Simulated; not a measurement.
# PdN4Tl2, r2SCAN +U with spin-orbit coupling: a self-consistent calculation at fixed positions

Program: an electronic-structure code (development build), plane waves with its own PAW datasets. The cell is a known structure type with other elements put in, then strained and with its atoms displaced. It was generated, and needn't be a real material.

## Input

Lengths are in Å, energies in eV and positions fractional. Keys for the starting density, mixing and convergence are left out.

```yaml
crystal:
  lattice:
    - [6.035147, -0.002896, -0.024002]
    - [-0.002896, 5.919286, -0.028284]
    - [-0.014348, -0.016908, 3.60427]
  atoms:
    - { symbol: Pd, position: [0.995453, 0.972157, 0.005499], spin: 1, spin_axis: [0.99999, -0.00048, -0.00398] }
    - { symbol: "N", position: [0.232448, 0.242142, 0.019857] }
    - { symbol: "N", position: [0.781356, 0.213528, 0.997912] }
    - { symbol: "N", position: [0.77436, 0.760414, 0.000575] }
    - { symbol: "N", position: [0.228398, 0.796104, 0.947021] }
    - { symbol: Tl, position: [0.98933, 0.487449, 0.510325] }
    - { symbol: Tl, position: [0.52019, 0.008446, 0.532516] }
kpoints:
  mp_grid: { grid: [3, 3, 5], shift: [0.0, 0.0, 0.0] }
magnetization:
  noncollinear: true
  spin_orbit: true
scf:
  occupations: { method: fermi_dirac }
hamiltonian:
  pseudopotentials: { kind: paw_fr }
  xc: r2scan
  hubbard:
    projectors: all-electron-ortho-atomic
    sites: [{ species: Pd, l: d, u_eff: 2.17 }]
basis:
  ecutwfc: 500
```

## Result

- Free energy: -31354.8482 eV per cell, -4479.2640 eV per atom (its zero depends on the PAW datasets)
- Energy extrapolated to zero smearing: -31354.8289 eV per cell
- Valence electrons: 64
- k-points at the start of the run: 45
- Spin: spinor wavefunctions
- Total spin moment of the cell: about (0.1, 0.0, 0.0) μB

Electrons near each atom are the smooth valence density's integral over a sphere (radii in Å: Pd 1.40, N 1.02, Tl 1.40). The spheres may overlap, only waves up to 11 Å⁻¹ are summed, and the values aren't ionic charges. The spin moments are the program's own, under a smooth weight round each atom that overlaps its neighbours', so an atom can show some of a neighbour's spin and they needn't add up to the total.

| Atom | Electrons | Spin moment (x, y, z), μB |
|---|---|---|
| Pd 1 | 18.46 | -0.06, 0.01, 0.00 |
| N 2 | 4.37 | 1.27, -0.01, -0.01 |
| N 3 | 4.54 | -1.07, -0.01, 0.00 |
| N 4 | 4.60 | -1.02, 0.01, 0.01 |
| N 5 | 4.67 | 0.95, 0.01, 0.00 |
| Tl 6 | 11.12 | -0.01, 0.00, 0.00 |
| Tl 7 | 11.11 | -0.01, 0.00, 0.00 |

Eigenvalues of the Hubbard occupation matrices (spin and orbital together):

- Pd 1 4d: 0.65 0.65 0.85 0.86 0.87 0.90 0.90 0.96 0.96 0.96

Long-wave Fourier components of the smooth valence density, as its integral over the cell times exp(-iG·r), in electrons:

| h k l | d, Å | Re | Im |
|---|---|---|---|
| 1 0 0 | 6.035 | 18.5 | 2.46 |
| 0 1 0 | 5.919 | 18.3 | 1.28 |
| 1 -1 0 | 4.228 | -3.41 | -1.38 |
| 1 1 0 | 4.224 | -3.88 | 2.90 |
| 0 0 1 | 3.604 | 11.9 | 2.54 |
| 1 0 -1 | 3.105 | 13.0 | 0.47 |
| 0 1 -1 | 3.091 | 14.9 | 1.95 |
| 1 0 1 | 3.083 | 13.8 | -2.09 |
| 0 1 1 | 3.065 | 12.3 | 3.66 |
| 2 0 0 | 3.018 | 12.6 | 0.52 |
| 0 2 0 | 2.959 | 12.1 | 4.76 |
| 1 1 -1 | 2.759 | 22.8 | 2.35 |
| 1 -1 1 | 2.744 | 23.8 | -5.48 |
| 1 -1 -1 | 2.741 | 23.3 | 1.30 |

This state isn't known to be the ground state.
